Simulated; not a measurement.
# Sb3Lu, r2SCAN: a self-consistent calculation at fixed positions

Program: an electronic-structure code (development build), plane waves with its own PAW datasets. The cell is a known structure type with other elements put in, at an estimated volume, with no exact symmetry. It was generated, and needn't be a real material.

## Input

Lengths are in Å, energies in eV and positions fractional. Keys for the starting density, mixing and convergence are left out.

```yaml
crystal:
  lattice:
    - [4.35806073, -0.02530612, -0.01199013]
    - [-0.02530612, 4.41650347, 0.02698225]
    - [-0.01199013, 0.02698225, 4.37951296]
  atoms:
    - { symbol: Sb, position: [0.056719, 0.533289, 0.452129] }
    - { symbol: Sb, position: [0.409027, 0.005575, 0.497742] }
    - { symbol: Sb, position: [0.457554, 0.438002, 0.998007] }
    - { symbol: Lu, position: [0.013932, 0.979066, 0.982492] }
kpoints:
  mp_grid: { grid: [4, 4, 4], shift: [0.5, 0.5, 0.5] }
magnetization:
  spin_polarized: false
scf:
  occupations: { method: fermi_dirac }
  lower_state_search: "off"
hamiltonian:
  pseudopotentials: { kind: paw }
  xc: r2scan
basis:
  ecutwfc: 500
```

## Result

- Free energy: -34238.5480 eV per cell, -8559.6370 eV per atom (its zero depends on the PAW datasets)
- Energy extrapolated to zero smearing: -34238.5107 eV per cell
- Valence electrons: 70
- k-points at the start of the run: 32
- Spin: not polarised

Electrons near each atom are the smooth valence density's integral over a sphere (radii in Å: Sb 1.40, Lu 1.40). The spheres may overlap, only waves up to 11 Å⁻¹ are summed, and the values aren't ionic charges.

| Atom | Electrons |
|---|---|
| Sb 1 | 13.50 |
| Sb 2 | 13.52 |
| Sb 3 | 13.42 |
| Lu 4 | 23.20 |

Long-wave Fourier components of the smooth valence density, as its integral over the cell times exp(-iG·r), in electrons:

| h k l | d, Å | Re | Im |
|---|---|---|---|
| 0 1 0 | 4.416 | 10.0 | 0.34 |
| 0 0 1 | 4.379 | 9.50 | -1.14 |
| 1 0 0 | 4.358 | 10.5 | -14.9 |
| 0 1 1 | 3.129 | 8.55 | 1.61 |
| 1 -1 0 | 3.120 | 9.63 | -8.94 |
| 1 0 -1 | 3.097 | 8.79 | 4.58 |
| 0 1 -1 | 3.091 | 7.78 | -6.99 |
| 1 1 0 | 3.084 | 9.08 | 6.44 |
| 1 0 1 | 3.081 | 7.20 | 3.30 |
| 1 -1 -1 | 2.556 | 35.6 | -5.13 |
| 1 1 1 | 2.527 | 35.0 | 9.00 |
| 1 -1 1 | 2.526 | 36.5 | 3.01 |
| 1 1 -1 | 2.516 | 32.7 | 1.51 |
| 0 2 0 | 2.208 | 30.6 | 5.04 |

This state isn't known to be the ground state.
